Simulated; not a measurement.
# Pr2Pd2K2O6, a composed functional: a self-consistent calculation at fixed positions

Program: an electronic-structure code (development build), plane waves with its own PAW datasets. The cell is a slab in vacuum. It was generated, and needn't be a real material.

## Input

Lengths are in Å, energies in eV and positions fractional. Keys for the starting density, mixing and convergence are left out.

```yaml
crystal:
  lattice:
    - [7.089592, 0.0, 0.0]
    - [-1.101648, -3.923551, 0.0]
    - [0.0, 0.0, 23.33224676]
  atoms:
    - { symbol: Pr, position: [0.383298, 0.699704, 0.42894789] }
    - { symbol: Pr, position: [0.800849, 0.424051, 0.49439619] }
    - { symbol: Pd, position: [0.146116, 0.132782, 0.53888804] }
    - { symbol: Pd, position: [0.03982, 0.01327, 0.40275154] }
    - { symbol: K, position: [0.003154, 0.512007, 0.63569732] }
    - { symbol: K, position: [0.488676, 0.758946, 0.59481079] }
    - { symbol: O, position: [0.713341, 0.849278, 0.4182991] }
    - { symbol: O, position: [0.465557, 0.243012, 0.50084813] }
    - { symbol: O, position: [0.021893, 0.495041, 0.40239563] }
    - { symbol: O, position: [0.17125, 0.547747, 0.51264666] }
    - { symbol: O, position: [0.344676, 0.254839, 0.36430268] }
    - { symbol: O, position: [0.861092, 0.897369, 0.5557889] }
kpoints:
  mp_grid: { grid: [3, 5, 1], shift: [0.5, 0.0, 0.0] }
magnetization:
  spin_polarized: false
scf:
  occupations: { method: fermi_dirac }
  lower_state_search: "off"
hamiltonian:
  pseudopotentials: { kind: paw }
  xc: { exchange: b88, correlation: pbe }
efield:
  axis: 3
  dipole_correction: true
basis:
  ecutwfc: 420
```

## Result

- Free energy: -34399.7608 eV per cell, -2866.6467 eV per atom (its zero depends on the PAW datasets)
- Energy extrapolated to zero smearing: -34399.3512 eV per cell
- Valence electrons: 116
- k-points at the start of the run: 8
- Spin: not polarised

Electrons near each atom are the smooth valence density's integral over a sphere (radii in Å: Pr 1.40, Pd 1.40, K 1.40, O 0.95). The spheres may overlap, only waves up to 11 Å⁻¹ are summed, and the values aren't ionic charges.

| Atom | Electrons |
|---|---|
| Pr 1 | 10.35 |
| Pr 2 | 10.37 |
| Pd 3 | 17.76 |
| Pd 4 | 17.22 |
| K 5 | 7.86 |
| K 6 | 7.86 |
| O 7 | 5.52 |
| O 8 | 5.56 |
| O 9 | 5.57 |
| O 10 | 5.73 |
| O 11 | 5.43 |
| O 12 | 5.61 |

Long-wave Fourier components of the smooth valence density, as its integral over the cell times exp(-iG·r), in electrons:

| h k l | d, Å | Re | Im |
|---|---|---|---|
| 0 0 1 | 23.332 | -101 | -8.68 |
| 0 0 2 | 11.666 | 63.5 | 13.9 |
| 0 0 3 | 7.777 | -21.6 | -12.7 |
| 1 0 0 | 6.826 | 23.1 | -16.6 |
| 1 0 1 | 6.551 | -23.1 | 13.1 |
| 1 0 -1 | 6.551 | -15.6 | 14.4 |
| 1 0 2 | 5.891 | 14.3 | -4.84 |
| 1 0 -2 | 5.891 | 5.88 | -9.05 |
| 0 0 4 | 5.833 | -8.29 | 4.37 |
| 1 0 3 | 5.130 | -0.44 | -3.11 |
| 1 0 -3 | 5.130 | 0.34 | 3.29 |
| 0 0 5 | 4.666 | 18.8 | 8.39 |
| 1 0 4 | 4.434 | -12.3 | 4.57 |
| 1 0 -4 | 4.434 | -0.49 | 2.17 |

This state isn't known to be the ground state.
